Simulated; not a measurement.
# Sn2, PBE: a self-consistent calculation at fixed positions

Program: an electronic-structure code (development build), plane waves with its own PAW datasets. The system is an isolated atom, molecule or cluster in a periodic box.

## Input

Lengths are in Å, energies in eV and positions fractional. Keys for the starting density, mixing and convergence are left out.

```yaml
crystal:
  lattice:
    - [12.847565, 0.0, 0.0]
    - [0.0, 12.980751, 0.0]
    - [0.0, 0.0, 13.12402]
  atoms:
    - { symbol: Sn, position: [0.447227122, 0.571824176, 0.438708249], spin: 1.0 }
    - { symbol: Sn, position: [0.552772878, 0.428175824, 0.561291751], spin: 1.0 }
kpoints:
  mp_grid: { grid: [1, 1, 1], shift: [0.0, 0.0, 0.0] }
magnetization:
  spin_polarized: true
scf:
  occupations: { method: fermi_dirac }
hamiltonian:
  pseudopotentials: { kind: paw }
  xc: pbe
basis:
  ecutwfc: 420
```

## Result

- Free energy: -12044.7695 eV per cell, -6022.3848 eV per atom (its zero depends on the PAW datasets)
- Energy extrapolated to zero smearing: -12044.7122 eV per cell
- Valence electrons: 28
- k-points at the start of the run: 1
- Spin: collinear
- Total spin moment of the cell: about 2.0 μB

Electrons near each atom are the smooth valence density's integral over a sphere (radii in Å: Sn 1.40). The spheres may overlap, only waves up to 11 Å⁻¹ are summed, and the values aren't ionic charges. The spin moments are the program's own, from other spheres that don't overlap.

| Atom | Electrons | Spin moment, μB |
|---|---|---|
| Sn 1 | 12.06 | 0.27 |
| Sn 2 | 12.06 | 0.27 |

Long-wave Fourier components of the smooth valence density, as its integral over the cell times exp(-iG·r), in electrons:

| h k l | d, Å | Re | Im |
|---|---|---|---|
| 0 0 1 | 13.124 | -25.0 | 0.00 |
| 0 1 0 | 12.981 | -24.2 | 0.00 |
| 1 0 0 | 12.848 | -25.5 | 0.00 |
| 0 1 1 | 9.229 | 26.0 | 0.00 |
| 0 1 -1 | 9.229 | 17.4 | 0.00 |
| 1 0 1 | 9.181 | 19.6 | 0.00 |
| 1 0 -1 | 9.181 | 26.0 | 0.00 |
| 1 1 0 | 9.131 | 25.8 | 0.00 |
| 1 -1 0 | 9.131 | 18.4 | 0.00 |
| 1 1 1 | 7.495 | -24.3 | 0.00 |
| 1 1 -1 | 7.495 | -22.0 | 0.00 |
| 1 -1 1 | 7.495 | -9.81 | 0.00 |
| 1 -1 -1 | 7.495 | -23.2 | 0.00 |
| 0 0 2 | 6.562 | 17.4 | 0.00 |

This state isn't known to be the ground state.
